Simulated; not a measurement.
# P6Sr2CuW, HSE06: a self-consistent calculation at fixed positions

Program: an electronic-structure code (development build), plane waves with its own PAW datasets. The cell is a known structure type with other elements put in, at an estimated volume. It was generated, and needn't be a real material.

## Input

Lengths are in Å, energies in eV and positions fractional. Keys for the starting density, mixing and convergence are left out.

```yaml
crystal:
  lattice:
    - [0.0, 6.08598, 0.0]
    - [6.08598, 0.0, 0.0]
    - [3.04299, 3.04299, -4.717424]
  atoms:
    - { symbol: P, position: [0.2261, 0.2261, 0.5478] }
    - { symbol: P, position: [0.7739, 0.7739, 0.4522] }
    - { symbol: Sr, position: [0.75, 0.25, 0.5] }
    - { symbol: Sr, position: [0.25, 0.75, 0.5] }
    - { symbol: P, position: [0.2872, 0.207, 0.0] }
    - { symbol: P, position: [0.207, 0.7128, 0.0] }
    - { symbol: P, position: [0.7128, 0.793, 0.0] }
    - { symbol: P, position: [0.793, 0.2872, 0.0] }
    - { symbol: Cu, position: [0.5, 0.5, 0.0] }
    - { symbol: W, position: [0.0, 0.0, 0.0] }
kpoints:
  mp_grid: { grid: [2, 2, 3], shift: [0, 0, 0] }
magnetization:
  spin_polarized: false
scf:
  occupations: { method: fermi_dirac }
hamiltonian:
  pseudopotentials: { kind: paw }
  xc: hse06
basis:
  ecutwfc: 420
```

## Result

The hybrid ran on the mesh above. Its free energy and density were then corrected to a 4×4×4 mesh, by adding the change that a PBE run showed between the two meshes.

- Free energy: -28635.7258 eV per cell, -2863.5726 eV per atom (its zero depends on the PAW datasets)
- Valence electrons: 83
- k-points at the start of the run: 8
- Spin: not polarised

Electrons near each atom are the smooth valence density's integral over a sphere (radii in Å: P 1.39, Sr 1.40, Cu 1.40, W 1.40). The spheres may overlap, only waves up to 11 Å⁻¹ are summed, and the values aren't ionic charges.

| Atom | Electrons |
|---|---|
| P 1 | 4.89 |
| P 2 | 4.89 |
| Sr 3 | 8.16 |
| Sr 4 | 8.16 |
| P 5 | 4.89 |
| P 6 | 4.89 |
| P 7 | 4.89 |
| P 8 | 4.89 |
| Cu 9 | 19.28 |
| W 10 | 14.03 |

Long-wave Fourier components of the smooth valence density, as its integral over the cell times exp(-iG·r), in electrons:

| h k l | d, Å | Re | Im |
|---|---|---|---|
| 0 1 0 | 5.114 | -4.79 | 0.00 |
| 0 1 1 | 5.114 | -4.79 | 0.00 |
| 1 0 0 | 5.114 | -4.80 | 0.00 |
| 1 0 1 | 5.114 | -4.80 | 0.00 |
| 0 0 1 | 4.717 | 20.4 | 0.00 |
| 1 1 1 | 4.303 | 18.9 | 0.00 |
| 1 -1 0 | 4.303 | 18.9 | 0.00 |
| 1 1 0 | 3.179 | 28.3 | 0.00 |
| 1 1 2 | 3.179 | 28.3 | 0.00 |
| 1 -1 1 | 3.179 | 28.3 | 0.00 |
| 1 -1 -1 | 3.179 | 28.3 | 0.00 |
| 0 2 1 | 3.043 | 28.8 | 0.00 |
| 2 0 1 | 3.043 | 28.8 | 0.00 |
| 0 1 2 | 2.794 | -8.50 | 0.00 |

This state isn't known to be the ground state.
